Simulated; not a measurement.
# I2Sb2Se4MnAl, PBE: a self-consistent calculation at fixed positions

Program: an electronic-structure code (development build), plane waves with its own PAW datasets. The cell is a crystal's, with a point defect. It was generated, and needn't be a real material.

## Input

Lengths are in Å, energies in eV and positions fractional. Keys for the starting density, mixing and convergence are left out.

```yaml
crystal:
  lattice:
    - [-0.01151, 3.916453, -0.02463]
    - [6.556076, -1.977219, 0.006492]
    - [0.229131, 0.061014, -9.746157]
  atoms:
    - { symbol: I, position: [0.369469, 0.740185, 0.92371] }
    - { symbol: I, position: [0.646037, 0.253503, 0.085056] }
    - { symbol: Sb, position: [0.272538, 0.590529, 0.320602] }
    - { symbol: Sb, position: [0.710297, 0.434216, 0.677285] }
    - { symbol: Se, position: [0.0612, 0.160346, 0.749905] }
    - { symbol: Se, position: [0.930425, 0.851241, 0.262576] }
    - { symbol: Se, position: [0.317411, 0.703567, 0.546415] }
    - { symbol: Se, position: [0.673658, 0.276892, 0.441516] }
    - { symbol: Mn, position: [0.010234, 0.99545, 0.503276] }
    - { symbol: Al, position: [0.014842, 0.996664, 0.000175] }
kpoints:
  mp_grid: { grid: [5, 3, 2], shift: [0.0, 0.0, 0.0] }
magnetization:
  spin_polarized: false
scf:
  occupations: { method: fermi_dirac }
  lower_state_search: "off"
hamiltonian:
  pseudopotentials: { kind: paw }
  xc: pbe
basis:
  ecutwfc: 420
```

## Result

- Free energy: -54307.7645 eV per cell, -5430.7764 eV per atom (its zero depends on the PAW datasets)
- Energy extrapolated to zero smearing: -54307.6122 eV per cell
- Valence electrons: 146
- k-points at the start of the run: 16
- Spin: not polarised

Electrons near each atom are the smooth valence density's integral over a sphere (radii in Å: I 1.40, Sb 1.40, Se 1.40, Mn 1.40, Al 1.40). The spheres may overlap, only waves up to 11 Å⁻¹ are summed, and the values aren't ionic charges.

| Atom | Electrons |
|---|---|
| I 1 | 15.16 |
| I 2 | 15.15 |
| Sb 3 | 13.19 |
| Sb 4 | 13.03 |
| Se 5 | 15.04 |
| Se 6 | 15.09 |
| Se 7 | 15.20 |
| Se 8 | 15.03 |
| Mn 9 | 14.16 |
| Al 10 | 2.05 |

Long-wave Fourier components of the smooth valence density, as its integral over the cell times exp(-iG·r), in electrons:

| h k l | d, Å | Re | Im |
|---|---|---|---|
| 0 0 1 | 9.745 | -26.3 | -1.61 |
| 0 1 0 | 6.548 | 1.41 | 1.13 |
| 0 1 1 | 5.498 | 13.2 | -3.32 |
| 0 1 -1 | 5.375 | -8.64 | 0.33 |
| 0 0 2 | 4.873 | 8.45 | 2.25 |
| 0 1 2 | 3.956 | -9.88 | 3.62 |
| 0 1 -2 | 3.864 | 20.3 | 0.35 |
| 1 -1 0 | 3.758 | -9.18 | 1.17 |
| 1 0 0 | 3.746 | 5.02 | -0.04 |
| 1 0 1 | 3.519 | -5.48 | 1.28 |
| 1 -1 1 | 3.513 | -14.1 | 5.75 |
| 1 -1 -1 | 3.501 | 1.85 | -1.15 |
| 1 0 -1 | 3.474 | -20.1 | 1.07 |
| 0 2 0 | 3.274 | -28.4 | -3.75 |

This state isn't known to be the ground state.
